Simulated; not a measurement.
# Si4Ru2Pr2, a composed functional: a self-consistent calculation at fixed positions

Program: an electronic-structure code (development build), plane waves with its own PAW datasets. The cell matches entry 1533079 of the Crystallography Open Database, at 1.014 times its volume per atom.

## Input

Lengths are in Å, energies in eV and positions fractional. Keys for the starting density, mixing and convergence are left out.

```yaml
crystal:
  lattice:
    - [4.49221003, 0.0, 0.0]
    - [0.0, 4.07524131, 0.0]
    - [-1.7677163, 0.0, 8.1210838]
  atoms:
    - { symbol: Si, position: [0.0336, 0.25, 0.0899] }
    - { symbol: Si, position: [0.9664, 0.75, 0.9101] }
    - { symbol: Ru, position: [0.1179, 0.25, 0.3877] }
    - { symbol: Ru, position: [0.8821, 0.75, 0.6123] }
    - { symbol: Pr, position: [0.4122, 0.25, 0.7988] }
    - { symbol: Pr, position: [0.5878, 0.75, 0.2012] }
    - { symbol: Si, position: [0.6697, 0.25, 0.4926] }
    - { symbol: Si, position: [0.3303, 0.75, 0.5074] }
kpoints:
  mp_grid: { grid: [4, 5, 3], shift: [0.5, 0.5, 0.0] }
magnetization:
  spin_polarized: false
scf:
  occupations: { method: fermi_dirac, width: 0.0586 }
  lower_state_search: "off"
hamiltonian:
  pseudopotentials: { kind: paw }
  xc:
    exchange: { pbe: { weight: 1.0, kappa: 0.926, mu: 0.2596 } }
    correlation: pbe
basis:
  ecutwfc: 420
```

## Result

- Free energy: -28355.3008 eV per cell, -3544.4126 eV per atom (its zero depends on the PAW datasets)
- Energy extrapolated to zero smearing: -28355.1392 eV per cell
- Valence electrons: 74
- k-points at the start of the run: 18
- Spin: not polarised

Electrons near each atom are the smooth valence density's integral over a sphere (radii in Å: Si 1.40, Ru 1.40, Pr 1.40). The spheres may overlap, only waves up to 11 Å⁻¹ are summed, and the values aren't ionic charges.

| Atom | Electrons |
|---|---|
| Si 1 | 3.45 |
| Si 2 | 3.45 |
| Ru 3 | 15.50 |
| Ru 4 | 15.50 |
| Pr 5 | 10.42 |
| Pr 6 | 10.42 |
| Si 7 | 4.00 |
| Si 8 | 4.00 |

Long-wave Fourier components of the smooth valence density, as its integral over the cell times exp(-iG·r), in electrons:

| h k l | d, Å | Re | Im |
|---|---|---|---|
| 0 0 1 | 8.121 | -16.8 | 0.00 |
| 1 0 0 | 4.389 | 6.32 | 0.00 |
| 1 0 -1 | 4.259 | -9.58 | 0.00 |
| 0 0 2 | 4.061 | -3.42 | 0.00 |
| 0 1 1 | 3.642 | -3.15 | 0.00 |
| 0 1 -1 | 3.642 | 3.15 | 0.00 |
| 1 0 1 | 3.558 | -14.9 | 0.00 |
| 1 0 -2 | 3.358 | -6.05 | 0.00 |
| 1 1 0 | 2.986 | -17.4 | 0.00 |
| 1 -1 0 | 2.986 | 17.4 | 0.00 |
| 1 1 -1 | 2.944 | 24.8 | 0.00 |
| 1 -1 -1 | 2.944 | -24.8 | 0.00 |
| 0 1 2 | 2.876 | 22.7 | 0.00 |
| 0 1 -2 | 2.876 | -22.7 | 0.00 |

This state isn't known to be the ground state.
